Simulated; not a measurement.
# Mn2Fe4O8, PBE +U: a self-consistent calculation at fixed positions

Program: an electronic-structure code (development build), plane waves with its own PAW datasets. The cell matches entry 1010131 of the Crystallography Open Database, at 1.014 times its volume per atom.

## Input

Lengths are in Å, energies in eV and positions fractional. Keys for the starting density, mixing and convergence are left out.

```yaml
crystal:
  lattice:
    - [0.0, 4.27759524, 4.27759524]
    - [4.27759524, 0.0, 4.27759524]
    - [4.27759524, 4.27759524, 0.0]
  atoms:
    - { symbol: Mn, position: [0.0, 0.0, 0.0], spin: 4.5 }
    - { symbol: Mn, position: [0.25, 0.25, 0.25], spin: 4.5 }
    - { symbol: Fe, position: [0.625, 0.625, 0.625], spin: 4.0 }
    - { symbol: Fe, position: [0.125, 0.625, 0.625], spin: 4.0 }
    - { symbol: Fe, position: [0.625, 0.625, 0.125], spin: 4.0 }
    - { symbol: Fe, position: [0.625, 0.125, 0.625], spin: 4.0 }
    - { symbol: O, position: [0.375, 0.375, 0.375], spin: 0.0 }
    - { symbol: O, position: [0.375, 0.875, 0.875], spin: 0.0 }
    - { symbol: O, position: [0.375, 0.375, 0.875], spin: 0.0 }
    - { symbol: O, position: [0.875, 0.375, 0.875], spin: 0.0 }
    - { symbol: O, position: [0.875, 0.375, 0.375], spin: 0.0 }
    - { symbol: O, position: [0.875, 0.875, 0.875], spin: 0.0 }
    - { symbol: O, position: [0.375, 0.875, 0.375], spin: 0.0 }
    - { symbol: O, position: [0.875, 0.875, 0.375], spin: 0.0 }
kpoints:
  mp_grid: { grid: [4, 4, 4], shift: [0.0, 0.0, 0.0] }
magnetization:
  spin_polarized: true
scf:
  occupations: { method: fermi_dirac }
hamiltonian:
  pseudopotentials: { kind: paw }
  xc: pbe
  hubbard:
    projectors: all-electron-ortho-atomic
    sites:
      - { species: Fe, l: d, u_eff: 3.77 }
      - { species: Mn, l: d, u_eff: 1.3 }
basis:
  ecutwfc: 420
```

## Result

- Free energy: -30249.5908 eV per cell, -2160.6851 eV per atom (its zero depends on the PAW datasets)
- Energy extrapolated to zero smearing: -30249.5306 eV per cell
- Valence electrons: 142
- k-points at the start of the run: 36 (the crystal's symmetry wasn't imposed)
- Spin: collinear
- Total spin moment of the cell: about 10.0 μB

Electrons near each atom are the smooth valence density's integral over a sphere (radii in Å: Mn 1.40, Fe 1.40, O 0.95). The spheres may overlap, only waves up to 11 Å⁻¹ are summed, and the values aren't ionic charges. The spin moments are the program's own, from other spheres that don't overlap.

| Atom | Electrons | Spin moment, μB |
|---|---|---|
| Mn 1 | 15.46 | -3.15 |
| Mn 2 | 15.46 | -3.15 |
| Fe 3 | 15.28 | 3.81 |
| Fe 4 | 15.39 | 3.60 |
| Fe 5 | 15.28 | 3.81 |
| Fe 6 | 15.28 | 3.81 |
| O 7 | 5.71 | 0.18 |
| O 8 | 5.71 | 0.21 |
| O 9 | 5.71 | 0.18 |
| O 10 | 5.71 | 0.18 |
| O 11 | 5.71 | 0.21 |
| O 12 | 5.71 | 0.18 |
| O 13 | 5.71 | 0.18 |
| O 14 | 5.71 | 0.18 |

Long-wave Fourier components of the smooth valence density, as its integral over the cell times exp(-iG·r), in electrons:

| h k l | d, Å | Re | Im |
|---|---|---|---|
| 0 0 1 | 4.939 | -6.65 | 6.65 |
| 0 1 0 | 4.939 | -6.65 | 6.65 |
| 1 0 0 | 4.939 | -6.57 | 6.57 |
| 1 1 1 | 4.939 | -6.65 | -6.65 |
| 0 1 1 | 4.278 | 0.00 | -0.11 |
| 1 0 1 | 4.278 | 0.00 | 0.11 |
| 1 1 0 | 4.278 | 0.00 | 0.11 |
| 0 1 -1 | 3.025 | 20.7 | 0.00 |
| 1 0 -1 | 3.025 | 20.6 | 0.00 |
| 1 1 2 | 3.025 | 20.7 | 0.00 |
| 1 2 1 | 3.025 | 20.7 | 0.00 |
| 1 -1 0 | 3.025 | 20.6 | 0.00 |
| 2 1 1 | 3.025 | 20.6 | 0.00 |
| 0 1 2 | 2.579 | 23.8 | 23.8 |

This state isn't known to be the ground state.
